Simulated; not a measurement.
# O, PBE: a self-consistent calculation at fixed positions

Program: an electronic-structure code (development build), plane waves with its own PAW datasets. The system is an isolated atom, molecule or cluster in a periodic box.

## Input

Lengths are in Å, energies in eV and positions fractional. Keys for the starting density, mixing and convergence are left out.

```yaml
crystal:
  lattice:
    - [9.595191, 0.0, 0.0]
    - [0.0, 6.541833, 0.0]
    - [0.0, 0.0, 7.904925]
  atoms:
    - { symbol: O, position: [0.785957, 0.485392, 0.636187] }
kpoints:
  mp_grid: { grid: [1, 1, 1], shift: [0.0, 0.0, 0.0] }
magnetization:
  spin_polarized: false
scf:
  occupations: { method: fermi_dirac }
  lower_state_search: "off"
hamiltonian:
  pseudopotentials: { kind: paw }
  xc: pbe
basis:
  ecutwfc: 420
```

## Result

- Free energy: -560.3373 eV per cell, -560.3373 eV per atom (its zero depends on the PAW datasets)
- Energy extrapolated to zero smearing: -560.1463 eV per cell
- Valence electrons: 6
- k-points at the start of the run: 1
- Spin: not polarised

Electrons near each atom are the smooth valence density's integral over a sphere (radii in Å: O 0.95). The spheres may overlap, only waves up to 11 Å⁻¹ are summed, and the values aren't ionic charges.

| Atom | Electrons |
|---|---|
| O 1 | 5.00 |

Long-wave Fourier components of the smooth valence density, as its integral over the cell times exp(-iG·r), in electrons:

| h k l | d, Å | Re | Im |
|---|---|---|---|
| 1 0 0 | 9.595 | 1.29 | 5.63 |
| 0 0 1 | 7.905 | -3.72 | 4.28 |
| 0 1 0 | 6.542 | -5.50 | -0.51 |
| 1 0 1 | 6.101 | -4.82 | -2.57 |
| 1 0 -1 | 6.101 | 3.22 | -4.41 |
| 1 1 0 | 5.405 | -0.71 | -5.28 |
| 1 -1 0 | 5.405 | -1.66 | -5.06 |
| 0 1 1 | 5.040 | 3.78 | -3.62 |
| 0 1 -1 | 5.040 | 3.06 | 4.25 |
| 2 0 0 | 4.798 | -4.64 | 2.25 |
| 1 1 1 | 4.462 | 4.22 | 2.77 |
| 1 1 -1 | 4.462 | -3.34 | 3.79 |
| 1 -1 1 | 4.462 | 4.66 | 1.95 |
| 1 -1 -1 | 4.462 | -2.59 | 4.34 |

This state isn't known to be the ground state.
